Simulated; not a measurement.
# Si2TbRh3, a composed functional: a self-consistent calculation at fixed positions

Program: an electronic-structure code (development build), plane waves with its own PAW datasets. The cell is a known structure type with other elements put in, at an estimated volume. It was generated, and needn't be a real material.

## Input

Lengths are in Å, energies in eV and positions fractional. Keys for the starting density, mixing and convergence are left out.

```yaml
crystal:
  lattice:
    - [5.54529123, 0.0, 0.0]
    - [-2.77264562, 4.80236814, 0.0]
    - [0.0, 0.0, 3.57927073]
  atoms:
    - { symbol: Si, position: [0.3333, 0.6667, 0.0] }
    - { symbol: Si, position: [0.6666, 0.3333, 0.0] }
    - { symbol: Tb, position: [0.0, 0.0, 0.0] }
    - { symbol: Rh, position: [0.5, 0.0, 0.5] }
    - { symbol: Rh, position: [0.5, 0.5, 0.5] }
    - { symbol: Rh, position: [0.0, 0.5, 0.5] }
kpoints:
  mp_grid: { grid: [4, 4, 5], shift: [0.0, 0.0, 0.0] }
magnetization:
  spin_polarized: false
scf:
  occupations: { method: fermi_dirac }
  lower_state_search: "off"
hamiltonian:
  pseudopotentials: { kind: paw }
  xc: { exchange: { b88: 0.33, rpw86: 0.67 }, correlation: lda }
basis:
  ecutwfc: 420
```

## Result

- Free energy: -30854.0746 eV per cell, -5142.3458 eV per atom (its zero depends on the PAW datasets)
- Energy extrapolated to zero smearing: -30853.8283 eV per cell
- Valence electrons: 78
- k-points at the start of the run: 21
- Spin: not polarised

Electrons near each atom are the smooth valence density's integral over a sphere (radii in Å: Si 1.40, Tb 1.40, Rh 1.40). The spheres may overlap, only waves up to 11 Å⁻¹ are summed, and the values aren't ionic charges.

| Atom | Electrons |
|---|---|
| Si 1 | 4.04 |
| Si 2 | 4.04 |
| Tb 3 | 16.86 |
| Rh 4 | 16.66 |
| Rh 5 | 16.66 |
| Rh 6 | 16.66 |

Long-wave Fourier components of the smooth valence density, as its integral over the cell times exp(-iG·r), in electrons:

| h k l | d, Å | Re | Im |
|---|---|---|---|
| 0 1 0 | 4.802 | -1.36 | 0.00 |
| 1 -1 0 | 4.802 | -1.37 | 0.00 |
| 1 0 0 | 4.802 | -1.37 | 0.00 |
| 0 0 1 | 3.579 | -20.2 | 0.00 |
| 0 1 1 | 2.870 | 20.7 | 0.00 |
| 0 1 -1 | 2.870 | 20.7 | 0.00 |
| 1 0 1 | 2.870 | 20.7 | 0.00 |
| 1 0 -1 | 2.870 | 20.7 | 0.00 |
| 1 -1 1 | 2.870 | 20.7 | 0.00 |
| 1 -1 -1 | 2.870 | 20.7 | 0.00 |
| 1 1 0 | 2.773 | 2.47 | 0.00 |
| 1 -2 0 | 2.773 | 2.47 | 0.00 |
| 2 -1 0 | 2.773 | 2.47 | 0.00 |
| 0 2 0 | 2.401 | 34.9 | 0.00 |

A later search on this cell and these settings reached a state 30 meV per atom lower, so the state above isn't the ground state.
